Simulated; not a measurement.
# As4In2Zn2, a composed functional: a self-consistent calculation at fixed positions

Program: an electronic-structure code (development build), plane waves with its own PAW datasets. The cell is a known structure type with other elements put in, then strained and with its atoms displaced. It was generated, and needn't be a real material.

## Input

Lengths are in Å, energies in eV and positions fractional. Keys for the starting density, mixing and convergence are left out.

```yaml
crystal:
  lattice:
    - [-0.002276, 5.866022, 0.018536]
    - [5.917631, -0.002276, -0.008681]
    - [2.966213, 2.913647, -5.824644]
  atoms:
    - { symbol: As, position: [0.35689, 0.384174, 0.76214] }
    - { symbol: As, position: [0.624544, 0.135799, 0.245626] }
    - { symbol: As, position: [0.888584, 0.876232, 0.74382] }
    - { symbol: As, position: [0.127357, 0.603436, 0.265785] }
    - { symbol: In, position: [0.497348, 0.50636, 0.990871] }
    - { symbol: In, position: [0.24897, 0.762232, 0.508031] }
    - { symbol: Zn, position: [0.980962, 0.004358, 0.018647] }
    - { symbol: Zn, position: [0.751151, 0.247467, 0.493678] }
kpoints:
  mp_grid: { grid: [4, 4, 3], shift: [0.0, 0.5, 0.0] }
magnetization:
  spin_polarized: false
scf:
  occupations: { method: fermi_dirac }
  lower_state_search: "off"
hamiltonian:
  pseudopotentials: { kind: paw }
  xc:
    exchange: { pbe: { weight: 1.0, kappa: 0.684, mu: 0.2653 } }
    correlation: { pbe: { weight: 1.0, beta: 0.0635 } }
basis:
  ecutwfc: 420
```

## Result

- Free energy: -37443.5247 eV per cell, -4680.4406 eV per atom (its zero depends on the PAW datasets)
- Energy extrapolated to zero smearing: -37443.4499 eV per cell
- Valence electrons: 110
- k-points at the start of the run: 24
- Spin: not polarised

Electrons near each atom are the smooth valence density's integral over a sphere (radii in Å: As 1.40, In 1.40, Zn 1.40). The spheres may overlap, only waves up to 11 Å⁻¹ are summed, and the values aren't ionic charges.

| Atom | Electrons |
|---|---|
| As 1 | 14.18 |
| As 2 | 14.19 |
| As 3 | 14.17 |
| As 4 | 14.10 |
| In 5 | 11.72 |
| In 6 | 11.74 |
| Zn 7 | 11.21 |
| Zn 8 | 11.23 |

Long-wave Fourier components of the smooth valence density, as its integral over the cell times exp(-iG·r), in electrons:

| h k l | d, Å | Re | Im |
|---|---|---|---|
| 0 0 1 | 5.830 | -0.52 | -0.48 |
| 0 1 1 | 5.283 | -4.40 | -2.44 |
| 0 1 0 | 5.271 | -1.36 | -1.26 |
| 1 0 0 | 5.253 | 1.66 | -0.96 |
| 1 0 1 | 5.227 | 0.27 | 1.46 |
| 1 -1 0 | 4.168 | -0.13 | 3.46 |
| 1 1 1 | 4.164 | 0.08 | 1.45 |
| 1 -1 -1 | 3.401 | 35.5 | -40.2 |
| 1 1 0 | 3.392 | 34.3 | 43.4 |
| 1 1 2 | 3.385 | 32.0 | -44.4 |
| 1 -1 1 | 3.380 | 35.4 | 44.6 |
| 0 1 2 | 3.253 | 4.26 | -6.26 |
| 1 0 -1 | 3.249 | -3.52 | 0.01 |
| 0 1 -1 | 3.244 | 2.85 | -0.46 |

This state isn't known to be the ground state.
